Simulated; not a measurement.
# La2Ru2As2O2, r2SCAN with spin-orbit coupling: a self-consistent calculation at fixed positions

Program: an electronic-structure code (development build), plane waves with its own PAW datasets. The cell is a known structure type with other elements put in, at an estimated volume. It was generated, and needn't be a real material.

## Input

Lengths are in Å, energies in eV and positions fractional. Keys for the starting density, mixing and convergence are left out.

```yaml
crystal:
  lattice:
    - [4.130554, 0.0, 0.0]
    - [0.0, 4.130554, 0.0]
    - [0.0, 0.0, 9.184994]
  atoms:
    - { symbol: La, position: [0.25, 0.25, 0.1365] }
    - { symbol: La, position: [0.75, 0.75, 0.8635] }
    - { symbol: Ru, position: [0.75, 0.25, 0.5], spin: 2, spin_axis: [0.0, 0.0, 1.0] }
    - { symbol: Ru, position: [0.25, 0.75, 0.5], spin: 2, spin_axis: [0.0, 0.0, 1.0] }
    - { symbol: As, position: [0.25, 0.25, 0.6625] }
    - { symbol: As, position: [0.75, 0.75, 0.3375] }
    - { symbol: O, position: [0.75, 0.25, 0.0] }
    - { symbol: O, position: [0.25, 0.75, 0.0] }
kpoints:
  mp_grid: { grid: [4, 4, 2], shift: [0.5, 0.5, 0.5] }
magnetization:
  noncollinear: true
  spin_orbit: true
scf:
  occupations: { method: fermi_dirac }
hamiltonian:
  pseudopotentials: { kind: paw_fr }
  xc: r2scan
basis:
  ecutwfc: 500
```

## Result

- Free energy: -35140.8944 eV per cell, -4392.6118 eV per atom (its zero depends on the PAW datasets)
- Energy extrapolated to zero smearing: -35140.8479 eV per cell
- Valence electrons: 96
- k-points at the start of the run: 3
- Spin: spinor wavefunctions
- Total spin moment of the cell: about (0.0, 0.0, -0.7) μB

Electrons near each atom are the smooth valence density's integral over a sphere (radii in Å: La 1.40, Ru 1.40, As 1.40, O 0.95). The spheres may overlap, only waves up to 11 Å⁻¹ are summed, and the values aren't ionic charges. The spin moments are the program's own, under a smooth weight round each atom that overlaps its neighbours', so an atom can show some of a neighbour's spin and they needn't add up to the total.

| Atom | Electrons | Spin moment (x, y, z), μB |
|---|---|---|
| La 1 | 8.18 | 0.00, 0.00, 0.00 |
| La 2 | 8.18 | 0.00, 0.00, 0.00 |
| Ru 3 | 15.11 | 0.00, 0.00, -0.29 |
| Ru 4 | 15.11 | 0.00, 0.00, -0.29 |
| As 5 | 14.27 | 0.00, 0.00, 0.01 |
| As 6 | 14.27 | 0.00, 0.00, 0.01 |
| O 7 | 5.72 | 0.00, 0.00, 0.00 |
| O 8 | 5.72 | 0.00, 0.00, 0.00 |

Long-wave Fourier components of the smooth valence density, as its integral over the cell times exp(-iG·r), in electrons:

| h k l | d, Å | Re | Im |
|---|---|---|---|
| 0 0 1 | 9.185 | -20.8 | 0.00 |
| 0 0 2 | 4.593 | 23.2 | 0.00 |
| 0 1 1 | 3.767 | 11.2 | 0.00 |
| 0 1 -1 | 3.767 | -11.2 | 0.00 |
| 1 0 1 | 3.767 | 11.2 | 0.00 |
| 1 0 -1 | 3.767 | -11.2 | 0.00 |
| 0 1 2 | 3.071 | -26.4 | 0.00 |
| 0 1 -2 | 3.071 | 26.4 | 0.00 |
| 1 0 2 | 3.071 | -26.4 | 0.00 |
| 1 0 -2 | 3.071 | 26.4 | 0.00 |
| 0 0 3 | 3.062 | 3.12 | 0.00 |
| 1 1 0 | 2.921 | 0.39 | 0.00 |
| 1 -1 0 | 2.921 | -0.39 | 0.00 |
| 1 1 1 | 2.783 | -3.89 | 0.00 |

This state isn't known to be the ground state.
